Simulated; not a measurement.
# O5Rb2Na4B2, a composed functional: a self-consistent calculation at fixed positions

Program: an electronic-structure code (development build), plane waves with its own PAW datasets. The cell is a crystal's, with a point defect. It was generated, and needn't be a real material.

## Input

Lengths are in Å, energies in eV and positions fractional. Keys for the starting density, mixing and convergence are left out.

```yaml
crystal:
  lattice:
    - [6.176472, -0.011174, 0.017368]
    - [-0.010349, 5.709749, 0.009131]
    - [0.015714, 0.00892, 5.563702]
  atoms:
    - { symbol: O, position: [0.24371, 0.542864, 0.665759] }
    - { symbol: O, position: [0.751322, 0.034464, 0.345538] }
    - { symbol: O, position: [0.73689, 0.473403, 0.335859] }
    - { symbol: Rb, position: [0.752162, 0.76391, 0.884243] }
    - { symbol: Rb, position: [0.255869, 0.254111, 0.102653] }
    - { symbol: O, position: [0.253409, 0.752517, 0.032912] }
    - { symbol: O, position: [0.752215, 0.255206, 0.965328] }
    - { symbol: Na, position: [0.485236, 0.742469, 0.365621] }
    - { symbol: Na, position: [0.02542, 0.747746, 0.360472] }
    - { symbol: Na, position: [0.988403, 0.247369, 0.636938] }
    - { symbol: Na, position: [0.521335, 0.261644, 0.64694] }
    - { symbol: B, position: [0.262311, 0.735483, 0.77731] }
    - { symbol: B, position: [0.744254, 0.245022, 0.208942] }
kpoints:
  mp_grid: { grid: [3, 3, 3], shift: [0.0, 0.0, 0.5] }
magnetization:
  spin_polarized: false
scf:
  occupations: { method: fermi_dirac }
  lower_state_search: "off"
hamiltonian:
  pseudopotentials: { kind: paw }
  xc: { exchange: r2scan, correlation: pbesol }
total_charge: -2
basis:
  ecutwfc: 500
```

## Result

- Free energy: -15687.4443 eV per cell, -1206.7265 eV per atom (its zero depends on the PAW datasets)
- Energy extrapolated to zero smearing: -15687.3838 eV per cell
- Valence electrons: 92
- k-points at the start of the run: 14
- Spin: not polarised

Electrons near each atom are the smooth valence density's integral over a sphere (radii in Å: O 0.95, Rb 1.40, Na 1.40, B 1.15). The spheres may overlap, only waves up to 11 Å⁻¹ are summed, and the values aren't ionic charges.

| Atom | Electrons |
|---|---|
| O 1 | 6.02 |
| O 2 | 5.87 |
| O 3 | 5.83 |
| Rb 4 | 7.59 |
| Rb 5 | 7.59 |
| O 6 | 5.87 |
| O 7 | 5.94 |
| Na 8 | 8.55 |
| Na 9 | 8.50 |
| Na 10 | 8.50 |
| Na 11 | 8.47 |
| B 12 | 4.74 |
| B 13 | 4.94 |

Long-wave Fourier components of the smooth valence density, as its integral over the cell times exp(-iG·r), in electrons:

| h k l | d, Å | Re | Im |
|---|---|---|---|
| 1 0 0 | 6.176 | -0.69 | 5.08 |
| 0 1 0 | 5.710 | -5.92 | -0.48 |
| 0 0 1 | 5.564 | -6.97 | -3.53 |
| 1 -1 0 | 4.200 | -8.48 | 5.53 |
| 1 1 0 | 4.185 | 10.9 | 5.34 |
| 1 0 1 | 4.145 | 4.81 | -2.56 |
| 1 0 -1 | 4.122 | -5.38 | -3.00 |
| 0 1 1 | 3.991 | 14.2 | -4.09 |
| 0 1 -1 | 3.978 | -8.61 | 3.32 |
| 1 -1 1 | 3.355 | -4.33 | -2.40 |
| 1 1 1 | 3.354 | -5.64 | -2.62 |
| 1 -1 -1 | 3.350 | 4.62 | -3.31 |
| 1 1 -1 | 3.335 | 2.56 | -0.72 |
| 2 0 0 | 3.088 | -8.20 | -1.87 |

This state isn't known to be the ground state.
